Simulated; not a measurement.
# Rb2Re2O8, a composed functional: a self-consistent calculation at fixed positions

Program: an electronic-structure code (development build), plane waves with its own PAW datasets. The cell is a known structure type with other elements put in, then strained and with its atoms displaced. It was generated, and needn't be a real material.

## Input

Lengths are in Å, energies in eV and positions fractional. Keys for the starting density, mixing and convergence are left out.

```yaml
crystal:
  lattice:
    - [-0.010071, 5.634602, 0.126849]
    - [5.84643, -0.010071, -0.092657]
    - [3.021127, 2.671329, -6.559032]
  atoms:
    - { symbol: Rb, position: [0.13985, 0.393227, 0.249236] }
    - { symbol: Rb, position: [0.879916, 0.628336, 0.760761] }
    - { symbol: Re, position: [0.359522, 0.128742, 0.747597] }
    - { symbol: Re, position: [0.644274, 0.862498, 0.249379] }
    - { symbol: O, position: [0.414347, 0.285735, 0.890775] }
    - { symbol: O, position: [0.791787, 0.649807, 0.419774] }
    - { symbol: O, position: [0.176929, 0.822701, 0.906387] }
    - { symbol: O, position: [0.296162, 0.908807, 0.412566] }
    - { symbol: O, position: [0.594108, 0.769808, 0.065817] }
    - { symbol: O, position: [0.221794, 0.326518, 0.572924] }
    - { symbol: O, position: [0.829558, 0.165986, 0.088875] }
    - { symbol: O, position: [0.666152, 0.070891, 0.597607] }
kpoints:
  mp_grid: { grid: [4, 4, 3], shift: [0.5, 0.0, 0.5] }
magnetization:
  spin_polarized: false
scf:
  occupations: { method: gaussian, width: 0.0221 }
  lower_state_search: "off"
hamiltonian:
  pseudopotentials: { kind: paw }
  xc: { exchange: { rpw86: 0.67, b88: 0.33 }, correlation: lda }
basis:
  ecutwfc: 420
```

## Result

- Free energy: -33352.0686 eV per cell, -2779.3390 eV per atom (its zero depends on the PAW datasets)
- Energy extrapolated to zero smearing: -33352.0686 eV per cell
- Valence electrons: 96
- k-points at the start of the run: 24
- Spin: not polarised

Electrons near each atom are the smooth valence density's integral over a sphere (radii in Å: Rb 1.40, Re 1.40, O 0.95). The spheres may overlap, only waves up to 11 Å⁻¹ are summed, and the values aren't ionic charges.

| Atom | Electrons |
|---|---|
| Rb 1 | 7.50 |
| Rb 2 | 7.50 |
| Re 3 | 14.83 |
| Re 4 | 14.41 |
| O 5 | 5.69 |
| O 6 | 5.64 |
| O 7 | 5.72 |
| O 8 | 5.49 |
| O 9 | 5.66 |
| O 10 | 5.71 |
| O 11 | 5.70 |
| O 12 | 5.62 |

Long-wave Fourier components of the smooth valence density, as the integral over the cell of the density times exp(-iG·r), in electrons:

| h k l | d, Å | Re | Im |
|---|---|---|---|
| 0 0 1 | 6.569 | -0.11 | 1.55 |
| 0 1 1 | 5.403 | 16.6 | 2.07 |
| 0 1 0 | 5.279 | 14.2 | 1.58 |
| 1 0 0 | 5.260 | -11.6 | -0.95 |
| 1 0 1 | 5.095 | 14.3 | -0.01 |
| 1 -1 0 | 4.060 | 2.18 | -0.28 |
| 1 1 1 | 4.050 | 2.07 | 0.28 |
| 0 1 2 | 3.558 | -13.8 | -2.23 |
| 1 -1 -1 | 3.539 | -29.7 | 2.40 |
| 1 0 -1 | 3.533 | -15.4 | 3.36 |
| 1 1 0 | 3.462 | -31.0 | 2.01 |
| 0 1 -1 | 3.453 | -12.7 | 0.55 |
| 1 1 2 | 3.432 | 28.5 | -0.83 |
| 1 0 2 | 3.386 | 14.4 | 1.62 |

This state isn't known to be the ground state.
